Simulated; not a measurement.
# Ba2Pd2Gd2H6, a composed functional: a self-consistent calculation at fixed positions

Program: an electronic-structure code (development build), plane waves with its own PAW datasets. The cell is a known structure type with other elements put in, at an estimated volume. It was generated, and needn't be a real material.

## Input

Lengths are in Å, energies in eV and positions fractional. Keys for the starting density, mixing and convergence are left out.

```yaml
crystal:
  lattice:
    - [3.070124, 5.317609, 0.0]
    - [-3.070124, 5.317609, 0.0]
    - [0.0, 0.0, 6.153447]
  atoms:
    - { symbol: Ba, position: [0.6667, 0.6666, 0.25] }
    - { symbol: Ba, position: [0.3334, 0.3333, 0.75] }
    - { symbol: Pd, position: [0.3333, 0.3334, 0.25] }
    - { symbol: Pd, position: [0.6666, 0.6667, 0.75] }
    - { symbol: Gd, position: [0.0, 0.0, 0.0] }
    - { symbol: Gd, position: [0.0, 0.0, 0.5] }
    - { symbol: H, position: [0.1563, 0.1562, 0.25] }
    - { symbol: H, position: [0.8438, 0.3125, 0.75] }
    - { symbol: H, position: [0.6875, 0.1563, 0.25] }
    - { symbol: H, position: [0.8437, 0.8438, 0.75] }
    - { symbol: H, position: [0.1562, 0.6875, 0.25] }
    - { symbol: H, position: [0.3125, 0.8437, 0.75] }
kpoints:
  mp_grid: { grid: [4, 4, 3], shift: [0.0, 0.0, 0.5] }
magnetization:
  spin_polarized: false
scf:
  occupations: { method: fermi_dirac }
  lower_state_search: "off"
hamiltonian:
  pseudopotentials: { kind: paw }
  xc: { exchange: slater, correlation: lyp }
basis:
  ecutwfc: 420
```

## Result

- Free energy: -43172.6629 eV per cell, -3597.7219 eV per atom (its zero depends on the PAW datasets)
- Energy extrapolated to zero smearing: -43171.8054 eV per cell
- Valence electrons: 98
- k-points at the start of the run: 20
- Spin: not polarised

Electrons near each atom are the smooth valence density's integral over a sphere (radii in Å: Ba 1.40, Pd 1.40, Gd 1.40, H 0.66). The spheres may overlap, only waves up to 11 Å⁻¹ are summed, and the values aren't ionic charges.

| Atom | Electrons |
|---|---|
| Ba 1 | 7.37 |
| Ba 2 | 7.37 |
| Pd 3 | 17.28 |
| Pd 4 | 17.28 |
| Gd 5 | 16.02 |
| Gd 6 | 16.02 |
| H 7 | 0.62 |
| H 8 | 0.62 |
| H 9 | 0.62 |
| H 10 | 0.62 |
| H 11 | 0.62 |
| H 12 | 0.62 |

Long-wave Fourier components of the smooth valence density, as its integral over the cell times exp(-iG·r), in electrons:

| h k l | d, Å | Re | Im |
|---|---|---|---|
| 0 1 0 | 5.318 | 8.43 | 0.00 |
| 1 0 0 | 5.318 | 8.43 | 0.00 |
| 1 1 0 | 5.318 | 8.44 | 0.00 |
| 0 1 1 | 4.023 | -16.5 | 0.01 |
| 0 1 -1 | 4.023 | 16.5 | -0.01 |
| 1 0 1 | 4.023 | -16.5 | -0.01 |
| 1 0 -1 | 4.023 | 16.5 | 0.01 |
| 1 1 1 | 4.023 | 16.5 | 0.00 |
| 1 1 -1 | 4.023 | -16.5 | 0.00 |
| 0 0 2 | 3.077 | -13.8 | 0.00 |
| 1 -1 0 | 3.070 | 51.1 | 0.01 |
| 1 2 0 | 3.070 | 51.1 | -0.01 |
| 2 1 0 | 3.070 | 51.1 | 0.01 |
| 0 1 2 | 2.663 | 30.9 | 0.00 |

This state isn't known to be the ground state.
